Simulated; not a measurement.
# Pb4O2F2Cl2, PBE with spin-orbit coupling: a self-consistent calculation at fixed positions

Program: an electronic-structure code (development build), plane waves with its own PAW datasets. The cell is strained, with displaced atoms. It was generated, and needn't be a real material.

## Input

Lengths are in Å, energies in eV and positions fractional. Keys for the starting density, mixing and convergence are left out.

```yaml
crystal:
  lattice:
    - [-5.668311, -0.023142, -0.151853]
    - [-0.023161, -5.685354, -0.013455]
    - [0.177987, 2.857409, 6.192239]
  atoms:
    - { symbol: Pb, position: [0.766551, 0.893829, 0.289435] }
    - { symbol: Pb, position: [0.221271, 0.401862, 0.2981] }
    - { symbol: Pb, position: [0.778811, 0.632481, 0.719034] }
    - { symbol: Pb, position: [0.210513, 0.099774, 0.70838] }
    - { symbol: O, position: [0.992651, 0.2463, 0.511895] }
    - { symbol: O, position: [0.990811, 0.769601, 0.507118] }
    - { symbol: F, position: [0.510744, 0.24215, 0.502006] }
    - { symbol: F, position: [0.506266, 0.756739, 0.489007] }
    - { symbol: Cl, position: [0.770837, 0.252916, 0.015739] }
    - { symbol: Cl, position: [0.210544, 0.761183, 0.00059] }
kpoints:
  mp_grid: { grid: [3, 4, 3], shift: [0.0, 0.5, 0.5] }
magnetization:
  noncollinear: true
  spin_orbit: true
scf:
  occupations: { method: fermi_dirac }
hamiltonian:
  pseudopotentials: { kind: paw_fr }
  xc: pbe
basis:
  ecutwfc: 420
```

## Result

- Free energy: -52694.5265 eV per cell, -5269.4527 eV per atom (its zero depends on the PAW datasets)
- Energy extrapolated to zero smearing: -52694.5265 eV per cell
- Valence electrons: 96
- k-points at the start of the run: 18
- Spin: spinor wavefunctions, with every site's spin moment under 0.01 μB

Electrons near each atom are the smooth valence density's integral over a sphere (radii in Å: Pb 1.40, O 0.95, F 0.96, Cl 1.28). The spheres may overlap, only waves up to 11 Å⁻¹ are summed, and the values aren't ionic charges.

| Atom | Electrons |
|---|---|
| Pb 1 | 11.95 |
| Pb 2 | 11.84 |
| Pb 3 | 11.88 |
| Pb 4 | 12.02 |
| O 5 | 5.64 |
| O 6 | 5.68 |
| F 7 | 6.68 |
| F 8 | 6.70 |
| Cl 9 | 6.19 |
| Cl 10 | 6.19 |

Long-wave Fourier components of the smooth valence density, as its integral over the cell times exp(-iG·r), in electrons:

| h k l | d, Å | Re | Im |
|---|---|---|---|
| 0 0 1 | 6.179 | -24.0 | -0.03 |
| 1 0 0 | 5.662 | 8.20 | 1.72 |
| 0 1 -1 | 5.173 | -0.41 | -1.12 |
| 0 1 0 | 5.156 | 2.88 | 1.99 |
| 1 0 -1 | 4.291 | 1.57 | -2.33 |
| 1 0 1 | 4.067 | 2.51 | 2.15 |
| 1 1 -1 | 3.877 | -12.0 | -0.26 |
| 1 -1 0 | 3.841 | 14.0 | 0.88 |
| 1 1 0 | 3.784 | -13.2 | 0.92 |
| 1 -1 1 | 3.764 | 12.9 | 0.66 |
| 0 1 -2 | 3.343 | 2.38 | 0.01 |
| 0 1 1 | 3.329 | -1.85 | 1.52 |
| 0 0 2 | 3.089 | 0.56 | 0.06 |
| 1 1 -2 | 2.941 | 32.9 | 1.99 |

This state isn't known to be the ground state.
